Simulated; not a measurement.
# NiTb, PBE: a self-consistent calculation at fixed positions

Program: an electronic-structure code (development build), plane waves with its own PAW datasets. The cell is a known structure type with other elements put in, at an estimated volume. It was generated, and needn't be a real material.

## Input

Lengths are in Å, energies in eV and positions fractional. Keys for the starting density, mixing and convergence are left out.

```yaml
crystal:
  lattice:
    - [3.385444, 0.0, 0.0]
    - [0.0, 3.385444, 0.0]
    - [0.0, 0.0, 3.385444]
  atoms:
    - { symbol: Ni, position: [0.0, 0.0, 0.0] }
    - { symbol: Tb, position: [0.5, 0.5, 0.5] }
kpoints:
  mp_grid: { grid: [5, 5, 5], shift: [0.5, 0.5, 0.5] }
magnetization:
  spin_polarized: false
scf:
  occupations: { method: gaussian, width: 0.156 }
  lower_state_search: "off"
hamiltonian:
  pseudopotentials: { kind: paw }
  xc: pbe
basis:
  ecutwfc: 420
```

## Result

- Free energy: -15778.7134 eV per cell, -7889.3567 eV per atom (its zero depends on the PAW datasets)
- Energy extrapolated to zero smearing: -15778.4860 eV per cell
- Valence electrons: 37
- k-points at the start of the run: 10
- Spin: not polarised

Electrons near each atom are the smooth valence density's integral over a sphere (radii in Å: Ni 1.38, Tb 1.40). The spheres may overlap, only waves up to 11 Å⁻¹ are summed, and the values aren't ionic charges.

| Atom | Electrons |
|---|---|
| Ni 1 | 17.52 |
| Tb 2 | 16.91 |

Long-wave Fourier components of the smooth valence density, as the integral over the cell of the density times exp(-iG·r), in electrons:

| h k l | d, Å | Re | Im |
|---|---|---|---|
| 0 0 1 | 3.385 | 1.72 | 0.00 |
| 0 1 0 | 3.385 | 1.72 | 0.00 |
| 1 0 0 | 3.385 | 1.72 | 0.00 |
| 0 1 1 | 2.394 | 21.5 | 0.00 |
| 0 1 -1 | 2.394 | 21.5 | 0.00 |
| 1 0 1 | 2.394 | 21.5 | 0.00 |
| 1 0 -1 | 2.394 | 21.5 | 0.00 |
| 1 1 0 | 2.394 | 21.5 | 0.00 |
| 1 -1 0 | 2.394 | 21.5 | 0.00 |
| 1 1 1 | 1.955 | 2.71 | 0.00 |
| 1 1 -1 | 1.955 | 2.71 | 0.00 |
| 1 -1 1 | 1.955 | 2.71 | 0.00 |
| 1 -1 -1 | 1.955 | 2.71 | 0.00 |
| 0 0 2 | 1.693 | 14.9 | 0.00 |

This state isn't known to be the ground state. Spin polarisation was switched off, and a magnetic state may lie much lower.
